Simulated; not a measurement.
# SeK2Cl6, PBEsol with spin-orbit coupling: a self-consistent calculation at fixed positions

Program: an electronic-structure code (development build), plane waves with its own PAW datasets. The cell is a known structure type with other elements put in, then strained and with its atoms displaced. It was generated, and needn't be a real material.

## Input

Lengths are in Å, energies in eV and positions fractional. Keys for the starting density, mixing and convergence are left out.

```yaml
crystal:
  lattice:
    - [-0.04382, 7.220325, -0.091099]
    - [7.06954, -0.04382, 0.032363]
    - [3.489975, 3.65267, -5.144807]
  atoms:
    - { symbol: Se, position: [0.021976, 0.999297, 0.98907] }
    - { symbol: K, position: [0.256803, 0.72491, 0.535424] }
    - { symbol: K, position: [0.766765, 0.245835, 0.509532] }
    - { symbol: Cl, position: [0.246546, 0.271496, 0.497013] }
    - { symbol: Cl, position: [0.769367, 0.786362, 0.460873] }
    - { symbol: Cl, position: [0.252607, 0.256443, 0.981934] }
    - { symbol: Cl, position: [0.252867, 0.738483, 0.992001] }
    - { symbol: Cl, position: [0.745722, 0.74067, 0.010747] }
    - { symbol: Cl, position: [0.779895, 0.255638, 0.991768] }
kpoints:
  mp_grid: { grid: [3, 3, 4], shift: [0.5, 0.0, 0.5] }
magnetization:
  noncollinear: true
  spin_orbit: true
scf:
  occupations: { method: fermi_dirac }
hamiltonian:
  pseudopotentials: { kind: paw_fr }
  xc: pbesol
basis:
  ecutwfc: 420
```

## Result

- Free energy: -14831.0910 eV per cell, -1647.8990 eV per atom (its zero depends on the PAW datasets)
- Energy extrapolated to zero smearing: -14831.0910 eV per cell
- Valence electrons: 76
- k-points at the start of the run: 18
- Spin: spinor wavefunctions, with every site's spin moment under 0.01 μB

Electrons near each atom are the smooth valence density's integral over a sphere (radii in Å: Se 1.40, K 1.40, Cl 1.28). The spheres may overlap, only waves up to 11 Å⁻¹ are summed, and the values aren't ionic charges.

| Atom | Electrons |
|---|---|
| Se 1 | 14.64 |
| K 2 | 7.78 |
| K 3 | 7.77 |
| Cl 4 | 6.12 |
| Cl 5 | 6.14 |
| Cl 6 | 6.13 |
| Cl 7 | 6.11 |
| Cl 8 | 6.10 |
| Cl 9 | 6.11 |

Long-wave Fourier components of the smooth valence density, as its integral over the cell times exp(-iG·r), in electrons:

| h k l | d, Å | Re | Im |
|---|---|---|---|
| 1 0 1 | 5.969 | 17.0 | -0.99 |
| 0 1 0 | 5.839 | 12.3 | -0.16 |
| 1 0 0 | 5.829 | 15.9 | -2.05 |
| 0 1 1 | 5.791 | 14.3 | 1.01 |
| 0 0 1 | 5.114 | 10.8 | 2.25 |
| 1 -1 0 | 5.081 | 10.6 | 3.17 |
| 1 1 1 | 5.020 | 10.4 | -1.03 |
| 1 -1 1 | 3.649 | 14.2 | -5.92 |
| 2 0 1 | 3.609 | 14.1 | -4.44 |
| 1 1 2 | 3.603 | 14.1 | -3.65 |
| 1 1 0 | 3.563 | 14.5 | -0.21 |
| 1 -1 -1 | 3.562 | 14.4 | -1.49 |
| 0 2 1 | 3.534 | 14.2 | -1.63 |
| 1 0 2 | 3.113 | 10.2 | 0.26 |

This state isn't known to be the ground state.
